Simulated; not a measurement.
# In4Ni2S8, PBE: a self-consistent calculation at fixed positions

Program: an electronic-structure code (development build), plane waves with its own PAW datasets. The cell is strained, with displaced atoms. It was generated, and needn't be a real material.

## Input

Lengths are in Å, energies in eV and positions fractional. Keys for the starting density, mixing and convergence are left out.

```yaml
crystal:
  lattice:
    - [-0.094295, 5.203777, 5.309293]
    - [5.333785, -0.10807, 5.323069]
    - [5.288159, 5.171927, -0.062445]
  atoms:
    - { symbol: In, position: [0.638114, 0.64712, 0.585324] }
    - { symbol: In, position: [0.125991, 0.619998, 0.628884] }
    - { symbol: In, position: [0.597467, 0.648231, 0.126925] }
    - { symbol: In, position: [0.602013, 0.128594, 0.643265] }
    - { symbol: Ni, position: [0.030692, 0.999111, 0.989465] }
    - { symbol: Ni, position: [0.253839, 0.226196, 0.262721] }
    - { symbol: S, position: [0.412402, 0.351611, 0.387121] }
    - { symbol: S, position: [0.413635, 0.838121, 0.894453] }
    - { symbol: S, position: [0.396661, 0.356634, 0.874479] }
    - { symbol: S, position: [0.8564, 0.392729, 0.8742] }
    - { symbol: S, position: [0.837915, 0.408112, 0.389349] }
    - { symbol: S, position: [0.884972, 0.857226, 0.875453] }
    - { symbol: S, position: [0.384226, 0.859859, 0.361875] }
    - { symbol: S, position: [0.883191, 0.862944, 0.402427] }
kpoints:
  mp_grid: { grid: [3, 3, 3], shift: [0.0, 0.5, 0.5] }
magnetization:
  spin_polarized: false
scf:
  occupations: { method: fermi_dirac }
  lower_state_search: "off"
hamiltonian:
  pseudopotentials: { kind: paw }
  xc: pbe
basis:
  ecutwfc: 420
```

## Result

- Free energy: -41290.0091 eV per cell, -2949.2864 eV per atom (its zero depends on the PAW datasets)
- Energy extrapolated to zero smearing: -41289.7577 eV per cell
- Valence electrons: 136
- k-points at the start of the run: 14
- Spin: not polarised

Electrons near each atom are the smooth valence density's integral over a sphere (radii in Å: In 1.40, Ni 1.38, S 1.32). The spheres may overlap, only waves up to 11 Å⁻¹ are summed, and the values aren't ionic charges.

| Atom | Electrons |
|---|---|
| In 1 | 11.58 |
| In 2 | 11.45 |
| In 3 | 11.75 |
| In 4 | 11.55 |
| Ni 5 | 17.20 |
| Ni 6 | 17.27 |
| S 7 | 5.38 |
| S 8 | 5.53 |
| S 9 | 5.30 |
| S 10 | 5.26 |
| S 11 | 5.36 |
| S 12 | 5.28 |
| S 13 | 5.46 |
| S 14 | 5.36 |

Long-wave Fourier components of the smooth valence density, as its integral over the cell times exp(-iG·r), in electrons:

| h k l | d, Å | Re | Im |
|---|---|---|---|
| 0 1 0 | 6.202 | 3.37 | 2.89 |
| 1 0 0 | 6.180 | -4.37 | -2.92 |
| 0 0 1 | 6.130 | -1.39 | -0.51 |
| 1 1 1 | 6.035 | -1.77 | -2.63 |
| 0 1 1 | 5.356 | 4.80 | -0.26 |
| 1 1 0 | 5.347 | -3.31 | -4.85 |
| 1 0 1 | 5.240 | -0.93 | -0.10 |
| 1 0 -1 | 3.802 | 28.6 | -6.99 |
| 1 -1 0 | 3.796 | 29.2 | -6.87 |
| 0 1 -1 | 3.770 | 28.4 | 1.09 |
| 1 2 1 | 3.767 | 29.1 | 0.00 |
| 2 1 1 | 3.716 | 28.9 | 0.84 |
| 1 1 2 | 3.697 | 29.7 | -3.72 |
| 1 -1 -1 | 3.251 | 21.6 | 26.3 |

This state isn't known to be the ground state.
